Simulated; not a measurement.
# Pd2Si2Tm, PBE: a self-consistent calculation at fixed positions

Program: an electronic-structure code (development build), plane waves with its own PAW datasets. The cell is a known structure type with other elements put in, then strained and with its atoms displaced. It was generated, and needn't be a real material.

## Input

Lengths are in Å, energies in eV and positions fractional. Keys for the starting density, mixing and convergence are left out.

```yaml
crystal:
  lattice:
    - [-0.114876, 4.242327, -0.022907]
    - [4.035252, -0.114876, -0.114047]
    - [2.097551, 2.091316, -4.977491]
  atoms:
    - { symbol: Pd, position: [0.743382, 0.281403, 0.486283] }
    - { symbol: Pd, position: [0.313932, 0.738645, 0.504844] }
    - { symbol: Si, position: [0.369183, 0.290529, 0.235609] }
    - { symbol: Si, position: [0.614482, 0.617718, 0.774853] }
    - { symbol: Tm, position: [0.016503, 0.981494, 0.005917] }
kpoints:
  mp_grid: { grid: [5, 5, 4], shift: [0.0, 0.0, 0.0] }
magnetization:
  spin_polarized: false
scf:
  occupations: { method: fermi_dirac }
  lower_state_search: "off"
hamiltonian:
  pseudopotentials: { kind: paw }
  xc: pbe
basis:
  ecutwfc: 420
```

## Result

- Free energy: -28131.9143 eV per cell, -5626.3829 eV per atom (its zero depends on the PAW datasets)
- Energy extrapolated to zero smearing: -28131.7087 eV per cell
- Valence electrons: 67
- k-points at the start of the run: 51
- Spin: not polarised

Electrons near each atom are the smooth valence density's integral over a sphere (radii in Å: Pd 1.40, Si 1.40, Tm 1.40). The spheres may overlap, only waves up to 11 Å⁻¹ are summed, and the values aren't ionic charges.

| Atom | Electrons |
|---|---|
| Pd 1 | 17.57 |
| Pd 2 | 17.75 |
| Si 3 | 3.97 |
| Si 4 | 3.79 |
| Tm 5 | 20.90 |

Long-wave Fourier components of the smooth valence density, as its integral over the cell times exp(-iG·r), in electrons:

| h k l | d, Å | Re | Im |
|---|---|---|---|
| 0 0 1 | 4.903 | -10.1 | -1.60 |
| 1 0 1 | 3.909 | 22.3 | -3.76 |
| 1 0 0 | 3.871 | 9.12 | -0.91 |
| 0 1 1 | 3.801 | 16.5 | 0.46 |
| 0 1 0 | 3.652 | 12.1 | 1.73 |
| 1 -1 0 | 3.004 | -4.27 | -1.41 |
| 1 1 1 | 2.840 | -4.69 | 4.92 |
| 0 1 2 | 2.611 | 14.4 | 0.69 |
| 1 0 2 | 2.605 | 8.08 | -1.72 |
| 1 -1 -1 | 2.599 | 34.0 | -5.54 |
| 1 0 -1 | 2.571 | 18.2 | -1.56 |
| 1 -1 1 | 2.525 | 31.6 | -5.14 |
| 1 1 2 | 2.511 | 33.5 | -4.36 |
| 0 1 -1 | 2.470 | 18.1 | 2.04 |

This state isn't known to be the ground state.
